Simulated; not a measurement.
# Hf2Te2Ge2, a composed functional: a self-consistent calculation at fixed positions

Program: an electronic-structure code (development build), plane waves with its own PAW datasets. The cell is disordered. It was generated, and needn't be a real material.

## Input

Lengths are in Å, energies in eV and positions fractional. Keys for the starting density, mixing and convergence are left out.

```yaml
crystal:
  lattice:
    - [4.967721, -0.087644, 0.688237]
    - [0.207736, 4.344956, 0.287176]
    - [0.144262, -0.851332, 6.091803]
  atoms:
    - { symbol: Hf, position: [0.756161, 0.343096, 0.668086] }
    - { symbol: Hf, position: [0.732131, 0.793501, 0.324567] }
    - { symbol: Te, position: [0.949762, 0.86861, 0.890381] }
    - { symbol: Te, position: [0.441317, 0.880132, 0.850213] }
    - { symbol: Ge, position: [0.237051, 0.035817, 0.254366] }
    - { symbol: Ge, position: [0.240611, 0.543992, 0.456467] }
kpoints:
  mp_grid: { grid: [4, 4, 3], shift: [0.5, 0.5, 0.0] }
magnetization:
  spin_polarized: false
scf:
  occupations: { method: fermi_dirac }
  lower_state_search: "off"
hamiltonian:
  pseudopotentials: { kind: paw }
  xc: { exchange: { slater: 0.72, pbe: 0.28 }, correlation: vwn5 }
basis:
  ecutwfc: 420
```

## Result

- Free energy: -53406.3220 eV per cell, -8901.0537 eV per atom (its zero depends on the PAW datasets)
- Energy extrapolated to zero smearing: -53406.2514 eV per cell
- Valence electrons: 112
- k-points at the start of the run: 24
- Spin: not polarised

Electrons near each atom are the smooth valence density's integral over a sphere (radii in Å: Hf 1.40, Te 1.40, Ge 1.40). The spheres may overlap, only waves up to 11 Å⁻¹ are summed, and the values aren't ionic charges.

| Atom | Electrons |
|---|---|
| Hf 1 | 24.18 |
| Hf 2 | 24.08 |
| Te 3 | 14.62 |
| Te 4 | 14.62 |
| Ge 5 | 13.24 |
| Ge 6 | 13.13 |

Long-wave Fourier components of the smooth valence density, as its integral over the cell times exp(-iG·r), in electrons:

| h k l | d, Å | Re | Im |
|---|---|---|---|
| 0 0 1 | 6.053 | -15.8 | 3.29 |
| 1 0 0 | 4.944 | 0.31 | 19.3 |
| 0 1 0 | 4.343 | 11.2 | 20.3 |
| 1 0 1 | 4.181 | -10.8 | -8.11 |
| 0 1 -1 | 3.668 | 4.86 | 18.1 |
| 1 0 -1 | 3.553 | 14.1 | -7.34 |
| 0 1 1 | 3.404 | 39.7 | -3.50 |
| 1 1 0 | 3.349 | -2.69 | -7.87 |
| 1 -1 0 | 3.183 | 0.53 | -3.75 |
| 1 -1 1 | 3.029 | 11.3 | -40.0 |
| 0 0 2 | 3.026 | -21.8 | 23.0 |
| 1 1 1 | 2.995 | 5.20 | 24.1 |
| 1 1 -1 | 2.869 | -6.03 | -30.0 |
| 1 0 2 | 2.794 | 11.2 | -16.7 |

This state isn't known to be the ground state.
